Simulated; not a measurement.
# TeSCH3, r2SCAN: a self-consistent calculation at fixed positions

Program: an electronic-structure code (development build), plane waves with its own PAW datasets. The system is an isolated atom, molecule or cluster in a periodic box.

## Input

Lengths are in Å, energies in eV and positions fractional. Keys for the starting density, mixing and convergence are left out.

```yaml
crystal:
  lattice:
    - [13.653244, 0.0, 0.0]
    - [0.0, 13.653244, 0.0]
    - [0.0, 0.0, 13.653244]
  atoms:
    - { symbol: Te, position: [0.5, 0.5, 0.5] }
    - { symbol: S, position: [0.5, 0.5, 0.661634823] }
    - { symbol: C, position: [0.5, 0.5, 0.338499885] }
    - { symbol: H, position: [0.5, 0.575362249, 0.312154499] }
    - { symbol: H, position: [0.565265623, 0.462318875, 0.312154499] }
    - { symbol: H, position: [0.434734377, 0.462318875, 0.312154499] }
  symmetry: { detect: false, time_reversal: true }
kpoints:
  mp_grid: { grid: [1, 1, 1], shift: [0.0, 0.0, 0.0] }
magnetization:
  spin_polarized: false
scf:
  occupations: { method: fermi_dirac }
  lower_state_search: "off"
hamiltonian:
  pseudopotentials: { kind: paw }
  xc: r2scan
total_charge: -1
basis:
  ecutwfc: 500
```

## Result

- Free energy: -8199.4450 eV per cell, -1366.5742 eV per atom (its zero depends on the PAW datasets)
- Energy extrapolated to zero smearing: -8199.2542 eV per cell
- Valence electrons: 30
- k-points at the start of the run: 1
- Spin: not polarised

Electrons near each atom are the smooth valence density's integral over a sphere (radii in Å: Te 1.40, S 1.32, C 1.06, H 0.66). The spheres may overlap, only waves up to 11 Å⁻¹ are summed, and the values aren't ionic charges.

| Atom | Electrons |
|---|---|
| Te 1 | 14.29 |
| S 2 | 5.32 |
| C 3 | 4.40 |
| H 4 | 0.88 |
| H 5 | 0.88 |
| H 6 | 0.88 |

Long-wave Fourier components of the smooth valence density, as its integral over the cell times exp(-iG·r), in electrons:

| h k l | d, Å | Re | Im |
|---|---|---|---|
| 0 0 1 | 13.653 | -22.2 | -0.83 |
| 0 1 0 | 13.653 | -28.8 | -0.01 |
| 1 0 0 | 13.653 | -28.8 | 0.00 |
| 0 1 1 | 9.654 | 21.4 | 0.80 |
| 0 1 -1 | 9.654 | 21.4 | -0.79 |
| 1 0 1 | 9.654 | 21.4 | 0.79 |
| 1 0 -1 | 9.654 | 21.4 | -0.79 |
| 1 1 0 | 9.654 | 27.6 | -0.02 |
| 1 -1 0 | 9.654 | 27.6 | 0.02 |
| 1 1 1 | 7.883 | -20.6 | -0.75 |
| 1 1 -1 | 7.883 | -20.6 | 0.76 |
| 1 -1 1 | 7.883 | -20.6 | -0.76 |
| 1 -1 -1 | 7.883 | -20.6 | 0.75 |
| 0 0 2 | 6.827 | 8.28 | 0.42 |

This state isn't known to be the ground state.
